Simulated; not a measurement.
# As4Ti4P, a composed functional: a self-consistent calculation at fixed positions

Program: an electronic-structure code (development build), plane waves with its own PAW datasets. The cell is a crystal's, with a point defect. It was generated, and needn't be a real material.

## Input

Lengths are in Å, energies in eV and positions fractional. Keys for the starting density, mixing and convergence are left out.

```yaml
crystal:
  lattice:
    - [1.890933, 3.275734, 0.011155]
    - [-1.878735, 3.268692, 0.004682]
    - [0.021814, 0.030812, 12.718752]
  atoms:
    - { symbol: As, position: [0.984707, 0.990854, 0.991631] }
    - { symbol: As, position: [0.922158, 0.04175, 0.515012] }
    - { symbol: As, position: [0.320578, 0.267857, 0.745745] }
    - { symbol: As, position: [0.613201, 0.68559, 0.240811] }
    - { symbol: Ti, position: [0.269441, 0.37266, 0.123482] }
    - { symbol: Ti, position: [0.64611, 0.751016, 0.60883] }
    - { symbol: Ti, position: [0.309723, 0.407968, 0.364883] }
    - { symbol: Ti, position: [0.759863, 0.626856, 0.866987] }
    - { symbol: P, position: [0.329315, 0.364566, 0.942045] }
kpoints:
  mp_grid: { grid: [3, 3, 1], shift: [0, 0, 0] }
magnetization:
  spin_polarized: false
scf:
  occupations: { method: gaussian, width: 0.0986 }
hamiltonian:
  pseudopotentials: { kind: paw }
  xc:
    exchange: pbe
    correlation: pbe
    exx: { coeff: 0.232, omega: 0.108 }
total_charge: 1
basis:
  ecutwfc: 420
```

## Result

The hybrid ran on the mesh above. Its free energy and density were then corrected to a 6×6×2 mesh, by adding the change that a PBE run showed between the two meshes.

- Free energy: -30195.4814 eV per cell, -3355.0535 eV per atom (its zero depends on the PAW datasets)
- Valence electrons: 112
- k-points at the start of the run: 5
- Spin: not polarised

Electrons near each atom are the smooth valence density's integral over a sphere (radii in Å: As 1.40, Ti 1.40, P 1.39). The spheres may overlap, only waves up to 11 Å⁻¹ are summed, and the values aren't ionic charges.

| Atom | Electrons |
|---|---|
| As 1 | 14.75 |
| As 2 | 14.35 |
| As 3 | 14.28 |
| As 4 | 14.24 |
| Ti 5 | 10.89 |
| Ti 6 | 10.94 |
| Ti 7 | 10.49 |
| Ti 8 | 11.51 |
| P 9 | 5.84 |

Long-wave Fourier components of the smooth valence density, as its integral over the cell times exp(-iG·r), in electrons:

| h k l | d, Å | Re | Im |
|---|---|---|---|
| 0 0 1 | 12.719 | 4.31 | 2.97 |
| 0 0 2 | 6.359 | 2.60 | -0.66 |
| 0 0 3 | 4.239 | -1.36 | 9.70 |
| 1 1 0 | 3.272 | -10.6 | 5.35 |
| 1 0 0 | 3.272 | -1.60 | 0.58 |
| 0 1 0 | 3.261 | -3.16 | -0.98 |
| 0 0 4 | 3.180 | 11.8 | -2.88 |
| 1 0 1 | 3.173 | 1.46 | -0.55 |
| 1 1 1 | 3.173 | -2.34 | -8.31 |
| 1 1 -1 | 3.165 | -1.81 | 7.97 |
| 1 0 -1 | 3.164 | 8.48 | -9.96 |
| 0 1 -1 | 3.159 | -9.57 | -9.07 |
| 0 1 1 | 3.159 | 0.58 | 7.81 |
| 1 0 2 | 2.916 | 28.7 | 11.0 |

This state isn't known to be the ground state.
